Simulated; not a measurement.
# Cu2F4, PBEsol with spin-orbit coupling: a self-consistent calculation at fixed positions

Program: an electronic-structure code (development build), plane waves with its own PAW datasets. The cell is a known structure type with other elements put in, at an estimated volume. It was generated, and needn't be a real material.

## Input

Lengths are in Å, energies in eV and positions fractional. Keys for the starting density, mixing and convergence are left out.

```yaml
crystal:
  lattice:
    - [4.656928, 0.0, 0.0]
    - [0.0, 4.656928, 0.0]
    - [0.0, 0.0, 3.102375]
  atoms:
    - { symbol: Cu, position: [0.0, 0.0, 0.0], spin: 1, spin_axis: [0.80309, -0.17033, -0.57099] }
    - { symbol: Cu, position: [0.5, 0.5, 0.5], spin: 1, spin_axis: [0.80309, -0.17033, -0.57099] }
    - { symbol: F, position: [0.3035, 0.3035, 0.0] }
    - { symbol: F, position: [0.1965, 0.8035, 0.5] }
    - { symbol: F, position: [0.6965, 0.6965, 0.0] }
    - { symbol: F, position: [0.8035, 0.1965, 0.5] }
kpoints:
  mp_grid: { grid: [4, 4, 6], shift: [0.5, 0.5, 0.5] }
magnetization:
  noncollinear: true
  spin_orbit: true
scf:
  occupations: { method: fermi_dirac, width: 0.0559 }
hamiltonian:
  pseudopotentials: { kind: paw_fr }
  xc: pbesol
basis:
  ecutwfc: 420
```

## Result

- Free energy: -16377.7065 eV per cell, -2729.6177 eV per atom (its zero depends on the PAW datasets)
- Energy extrapolated to zero smearing: -16377.6944 eV per cell
- Valence electrons: 66
- k-points at the start of the run: 48
- Spin: spinor wavefunctions
- Total spin moment of the cell: about (1.9, -0.4, -0.3) μB

Electrons near each atom are the smooth valence density's integral over a sphere (radii in Å: Cu 1.40, F 0.96). The spheres may overlap, only waves up to 11 Å⁻¹ are summed, and the values aren't ionic charges. The spin moments are the program's own, under a smooth weight round each atom that overlaps its neighbours', so an atom can show some of a neighbour's spin and they needn't add up to the total.

| Atom | Electrons | Spin moment (x, y, z), μB |
|---|---|---|
| Cu 1 | 18.74 | 0.71, -0.14, -0.13 |
| Cu 2 | 18.74 | 0.71, -0.14, -0.13 |
| F 3 | 6.69 | 0.18, -0.04, -0.03 |
| F 4 | 6.69 | 0.18, -0.04, -0.03 |
| F 5 | 6.69 | 0.18, -0.04, -0.03 |
| F 6 | 6.69 | 0.18, -0.04, -0.03 |

Long-wave Fourier components of the smooth valence density, as its integral over the cell times exp(-iG·r), in electrons:

| h k l | d, Å | Re | Im |
|---|---|---|---|
| 1 1 0 | 3.293 | 32.3 | 0.00 |
| 1 -1 0 | 3.293 | 32.3 | 0.00 |
| 0 1 1 | 2.582 | 20.3 | 0.00 |
| 0 1 -1 | 2.582 | 20.3 | 0.00 |
| 1 0 1 | 2.582 | 20.3 | 0.00 |
| 1 0 -1 | 2.582 | 20.3 | 0.00 |
| 0 2 0 | 2.329 | 11.0 | 0.00 |
| 2 0 0 | 2.329 | 11.0 | 0.00 |
| 1 1 1 | 2.258 | -15.9 | 0.00 |
| 1 1 -1 | 2.258 | -15.9 | 0.00 |
| 1 -1 1 | 2.258 | 15.9 | 0.00 |
| 1 -1 -1 | 2.258 | 15.9 | 0.00 |
| 1 2 0 | 2.083 | 9.73 | 0.00 |
| 1 -2 0 | 2.083 | -9.73 | 0.00 |

This state isn't known to be the ground state.
